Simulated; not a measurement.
# Ce3Co2Si6, LDA: a self-consistent calculation at fixed positions

Program: an electronic-structure code (development build), plane waves with its own PAW datasets. The cell is a crystal's, with a point defect. It was generated, and needn't be a real material.

## Input

Lengths are in Å, energies in eV and positions fractional. Keys for the starting density, mixing and convergence are left out.

```yaml
crystal:
  lattice:
    - [8.03444, 0.053262, 0.086952]
    - [-3.971094, 6.927014, 0.127538]
    - [0.045032, 0.102268, 4.200531]
  atoms:
    - { symbol: Ce, position: [0.998129, 0.998472, 0.9864] }
    - { symbol: Ce, position: [0.498389, 0.990998, 0.002934] }
    - { symbol: Ce, position: [0.993531, 0.504614, 0.009908] }
    - { symbol: Co, position: [0.328332, 0.666791, 0.515902] }
    - { symbol: Co, position: [0.663631, 0.324101, 0.507928] }
    - { symbol: Si, position: [0.164592, 0.351962, 0.508562] }
    - { symbol: Si, position: [0.82122, 0.161355, 0.507439] }
    - { symbol: Si, position: [0.650526, 0.821752, 0.512413] }
    - { symbol: Si, position: [0.834955, 0.670784, 0.510299] }
    - { symbol: Si, position: [0.169989, 0.830182, 0.512561] }
    - { symbol: Si, position: [0.3295, 0.173532, 0.501157] }
kpoints:
  mp_grid: { grid: [3, 3, 4], shift: [0.0, 0.5, 0.5] }
magnetization:
  spin_polarized: false
scf:
  occupations: { method: fermi_dirac }
  lower_state_search: "off"
hamiltonian:
  pseudopotentials: { kind: paw }
  xc: lda
basis:
  ecutwfc: 420
```

## Result

- Free energy: -32974.0809 eV per cell, -2997.6437 eV per atom (its zero depends on the PAW datasets)
- Energy extrapolated to zero smearing: -32973.8178 eV per cell
- Valence electrons: 94
- k-points at the start of the run: 18
- Spin: not polarised

Electrons near each atom are the smooth valence density's integral over a sphere (radii in Å: Ce 1.40, Co 1.39, Si 1.40). The spheres may overlap, only waves up to 11 Å⁻¹ are summed, and the values aren't ionic charges.

| Atom | Electrons |
|---|---|
| Ce 1 | 9.35 |
| Ce 2 | 9.35 |
| Ce 3 | 9.35 |
| Co 4 | 16.97 |
| Co 5 | 16.77 |
| Si 6 | 3.55 |
| Si 7 | 3.65 |
| Si 8 | 3.54 |
| Si 9 | 3.51 |
| Si 10 | 3.67 |
| Si 11 | 3.43 |

Long-wave Fourier components of the smooth valence density, as its integral over the cell times exp(-iG·r), in electrons:

| h k l | d, Å | Re | Im |
|---|---|---|---|
| 1 0 0 | 6.992 | -3.29 | -0.12 |
| 0 1 0 | 6.947 | -2.78 | 0.89 |
| 1 -1 0 | 6.917 | -23.9 | 0.21 |
| 0 0 1 | 4.196 | -20.3 | 2.92 |
| 1 1 0 | 4.034 | 17.9 | 1.38 |
| 2 -1 0 | 4.016 | 31.3 | -0.58 |
| 1 -2 0 | 3.991 | 31.1 | 0.03 |
| 0 1 1 | 3.672 | 16.9 | 0.69 |
| 1 0 1 | 3.668 | 18.7 | 0.02 |
| 1 -1 -1 | 3.597 | 8.07 | -0.27 |
| 1 -1 1 | 3.578 | 6.80 | -0.37 |
| 1 0 -1 | 3.532 | 17.1 | 1.21 |
| 0 1 -1 | 3.517 | 17.9 | 0.91 |
| 2 0 0 | 3.496 | -1.25 | -0.24 |

This state isn't known to be the ground state.
